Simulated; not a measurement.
# C4O4, HSE06: a self-consistent calculation at fixed positions

Program: an electronic-structure code (development build), plane waves with its own PAW datasets. The cell is strained, with displaced atoms. It was generated, and needn't be a real material.

## Input

Lengths are in Å, energies in eV and positions fractional. Keys for the starting density, mixing and convergence are left out.

```yaml
crystal:
  lattice:
    - [5.66565184, -0.02938399, 0.06801711]
    - [-0.02938399, 5.67842484, -0.01555856]
    - [0.06801711, -0.01555856, 5.75650099]
  atoms:
    - { symbol: C, position: [0.95066747, 0.95560765, 0.96388195] }
    - { symbol: C, position: [0.54951558, 0.04853397, 0.46099796] }
    - { symbol: C, position: [0.46434144, 0.54463809, 0.04402982] }
    - { symbol: C, position: [0.04344933, 0.45621222, 0.54129638] }
    - { symbol: O, position: [0.06353027, 0.06417707, 0.08131601] }
    - { symbol: O, position: [0.43162001, 0.93793318, 0.57721659] }
    - { symbol: O, position: [0.57267202, 0.43852159, 0.93223521] }
    - { symbol: O, position: [0.93557369, 0.56877978, 0.44023522] }
kpoints:
  mp_grid: { grid: [2, 2, 2], shift: [0, 0, 0] }
magnetization:
  spin_polarized: false
scf:
  occupations: { method: fermi_dirac }
hamiltonian:
  pseudopotentials: { kind: paw }
  xc: hse06
basis:
  ecutwfc: 420
```

## Result

The hybrid ran on the mesh above. Its free energy and density were then corrected to a 3×3×3 mesh, by adding the change that a PBE run showed between the two meshes.

- Free energy: -3264.9928 eV per cell, -408.1241 eV per atom (its zero depends on the PAW datasets)
- Valence electrons: 40
- k-points at the start of the run: 8
- Spin: not polarised

Electrons near each atom are the smooth valence density's integral over a sphere (radii in Å: C 1.06, O 0.95). The spheres may overlap, only waves up to 11 Å⁻¹ are summed, and the values aren't ionic charges.

| Atom | Electrons |
|---|---|
| C 1 | 4.79 |
| C 2 | 4.77 |
| C 3 | 5.11 |
| C 4 | 5.08 |
| O 5 | 6.04 |
| O 6 | 6.03 |
| O 7 | 6.15 |
| O 8 | 6.14 |

Long-wave Fourier components of the smooth valence density, as its integral over the cell times exp(-iG·r), in electrons:

| h k l | d, Å | Re | Im |
|---|---|---|---|
| 0 0 1 | 5.755 | -0.19 | 0.01 |
| 0 1 0 | 5.678 | 0.02 | 0.10 |
| 1 0 0 | 5.664 | 0.15 | 0.53 |
| 1 0 1 | 4.086 | -0.55 | -4.66 |
| 0 1 -1 | 4.053 | 0.24 | -3.55 |
| 0 1 1 | 4.031 | -0.28 | -4.21 |
| 1 -1 0 | 4.031 | 0.05 | -4.55 |
| 1 0 -1 | 3.990 | -0.28 | 5.54 |
| 1 1 0 | 3.990 | 0.10 | -4.36 |
| 1 -1 1 | 3.334 | 22.6 | -1.63 |
| 1 1 1 | 3.299 | 22.4 | -0.48 |
| 1 -1 -1 | 3.270 | 21.8 | 2.00 |
| 1 1 -1 | 3.259 | 22.0 | -0.49 |
| 0 0 2 | 2.878 | 17.5 | -1.27 |

This state isn't known to be the ground state.
